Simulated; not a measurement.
# O3Mn2Sr, LDA with spin-orbit coupling: a self-consistent calculation at fixed positions

Program: an electronic-structure code (development build), plane waves with its own PAW datasets. The cell is a known structure type with other elements put in, at an estimated volume. It was generated, and needn't be a real material.

## Input

Lengths are in Å, energies in eV and positions fractional. Keys for the starting density, mixing and convergence are left out.

```yaml
crystal:
  lattice:
    - [3.9972773, 0.0, 0.0]
    - [1.99863916, -5.87847788, 0.0]
    - [0.0, 0.0, -3.55121491]
  atoms:
    - { symbol: O, position: [0.5, 0.0, 0.0] }
    - { symbol: Mn, position: [0.3342, 0.3316, 0.0], spin: 4.5, spin_axis: [0.0, 0.0, -1.0] }
    - { symbol: Mn, position: [0.6658, 0.6684, 0.0], spin: -4.5, spin_axis: [0.0, 0.0, -1.0] }
    - { symbol: O, position: [0.1699, 0.6602, 0.0] }
    - { symbol: O, position: [0.8301, 0.3398, 0.0] }
    - { symbol: Sr, position: [0.0, 0.0, 0.5] }
kpoints:
  mp_grid: { grid: [5, 3, 5], shift: [0.0, 0.0, 0.0] }
magnetization:
  noncollinear: true
  spin_orbit: true
scf:
  occupations: { method: fermi_dirac }
hamiltonian:
  pseudopotentials: { kind: paw_fr }
  xc: lda
basis:
  ecutwfc: 420
```

## Result

- Free energy: -12796.6099 eV per cell, -2132.7683 eV per atom (its zero depends on the PAW datasets)
- Energy extrapolated to zero smearing: -12796.5704 eV per cell
- Valence electrons: 58
- k-points at the start of the run: 45
- Spin: spinor wavefunctions
- Total spin moment of the cell: about (0.0, 0.0, 0.0) μB

Electrons near each atom are the smooth valence density's integral over a sphere (radii in Å: O 0.95, Mn 1.40, Sr 1.40). The spheres may overlap, only waves up to 11 Å⁻¹ are summed, and the values aren't ionic charges. The spin moments are the program's own, under a smooth weight round each atom that overlaps its neighbours', so an atom can show some of a neighbour's spin and they needn't add up to the total.

| Atom | Electrons | Spin moment (x, y, z), μB |
|---|---|---|
| O 1 | 5.66 | 0.00, 0.00, 0.00 |
| Mn 2 | 14.89 | 0.00, 0.00, -3.07 |
| Mn 3 | 14.89 | 0.00, 0.00, 3.07 |
| O 4 | 5.68 | 0.00, 0.00, 0.12 |
| O 5 | 5.68 | 0.00, 0.00, -0.12 |
| Sr 6 | 8.10 | 0.00, 0.00, 0.00 |

Long-wave Fourier components of the smooth valence density, as its integral over the cell times exp(-iG·r), in electrons:

| h k l | d, Å | Re | Im |
|---|---|---|---|
| 0 1 0 | 5.878 | -5.67 | 0.00 |
| 1 0 0 | 3.784 | -6.06 | 0.00 |
| 1 1 0 | 3.784 | -6.06 | 0.00 |
| 0 0 1 | 3.551 | 31.5 | 0.00 |
| 0 1 1 | 3.040 | -15.1 | 0.00 |
| 0 1 -1 | 3.040 | -15.1 | 0.00 |
| 0 2 0 | 2.939 | -5.45 | 0.00 |
| 1 -1 0 | 2.798 | 11.3 | 0.00 |
| 1 2 0 | 2.798 | 11.3 | 0.00 |
| 1 0 1 | 2.590 | -13.4 | 0.00 |
| 1 0 -1 | 2.590 | -13.4 | 0.00 |
| 1 1 1 | 2.590 | -13.4 | 0.00 |
| 1 1 -1 | 2.590 | -13.4 | 0.00 |
| 0 2 1 | 2.264 | -11.3 | 0.00 |

This state isn't known to be the ground state.
